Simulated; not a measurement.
# Nb4Cr4N4, PBE: a self-consistent calculation at fixed positions

Program: an electronic-structure code (development build), plane waves with its own PAW datasets. The cell is strained, with displaced atoms. It was generated, and needn't be a real material.

## Input

Lengths are in Å, energies in eV and positions fractional. Keys for the starting density, mixing and convergence are left out.

```yaml
crystal:
  lattice:
    - [4.354573, -0.010175, -0.002774]
    - [-0.010175, 4.362812, 0.024325]
    - [-0.004766, 0.0418, 7.476743]
  atoms:
    - { symbol: Nb, position: [0.995818, 0.500571, 0.658025] }
    - { symbol: Nb, position: [0.497356, 0.01124, 0.663069] }
    - { symbol: Nb, position: [0.986139, 0.973089, 0.321552] }
    - { symbol: Nb, position: [0.501388, 0.497728, 0.340237] }
    - { symbol: Cr, position: [0.968344, 0.981948, 0.913579] }
    - { symbol: Cr, position: [0.540548, 0.507349, 0.911343] }
    - { symbol: Cr, position: [0.985836, 0.498946, 0.092876] }
    - { symbol: Cr, position: [0.475781, 0.017529, 0.09558] }
    - { symbol: "N", position: [0.975997, 0.995033, 0.619036] }
    - { symbol: "N", position: [0.502305, 0.489843, 0.614038] }
    - { symbol: "N", position: [0.015673, 0.49831, 0.386753] }
    - { symbol: "N", position: [0.516487, 0.99745, 0.372245] }
kpoints:
  mp_grid: { grid: [4, 4, 3], shift: [0.0, 0.5, 0.5] }
magnetization:
  spin_polarized: false
scf:
  occupations: { method: fermi_dirac }
  lower_state_search: "off"
hamiltonian:
  pseudopotentials: { kind: paw }
  xc: pbe
basis:
  ecutwfc: 420
```

## Result

- Free energy: -33263.4091 eV per cell, -2771.9508 eV per atom (its zero depends on the PAW datasets)
- Energy extrapolated to zero smearing: -33263.3156 eV per cell
- Valence electrons: 128
- k-points at the start of the run: 24
- Spin: not polarised

Electrons near each atom are the smooth valence density's integral over a sphere (radii in Å: Nb 1.40, Cr 1.40, N 1.02). The spheres may overlap, only waves up to 11 Å⁻¹ are summed, and the values aren't ionic charges.

| Atom | Electrons |
|---|---|
| Nb 1 | 11.72 |
| Nb 2 | 11.64 |
| Nb 3 | 11.69 |
| Nb 4 | 11.75 |
| Cr 5 | 13.57 |
| Cr 6 | 13.57 |
| Cr 7 | 13.64 |
| Cr 8 | 13.66 |
| N 9 | 5.03 |
| N 10 | 5.09 |
| N 11 | 5.10 |
| N 12 | 5.08 |

Long-wave Fourier components of the smooth valence density, as the integral over the cell of the density times exp(-iG·r), in electrons:

| h k l | d, Å | Re | Im |
|---|---|---|---|
| 0 0 1 | 7.476 | 6.68 | -1.69 |
| 0 1 0 | 4.363 | -0.26 | 1.20 |
| 1 0 0 | 4.354 | 0.16 | 6.15 |
| 0 1 1 | 3.786 | 1.54 | -0.43 |
| 1 0 -1 | 3.765 | 3.55 | 2.94 |
| 1 0 1 | 3.761 | -1.80 | 2.48 |
| 0 1 -1 | 3.750 | 1.17 | 0.95 |
| 0 0 2 | 3.738 | 3.18 | -1.70 |
| 1 -1 0 | 3.089 | 0.13 | -5.11 |
| 1 1 0 | 3.075 | -1.10 | 2.27 |
| 1 -1 -1 | 2.864 | 1.66 | -9.47 |
| 0 1 2 | 2.854 | -6.07 | -1.09 |
| 1 1 1 | 2.851 | 0.82 | 3.23 |
| 1 -1 1 | 2.846 | 0.27 | 2.52 |

This state isn't known to be the ground state. Spin polarisation was switched off, and a magnetic state may lie much lower.
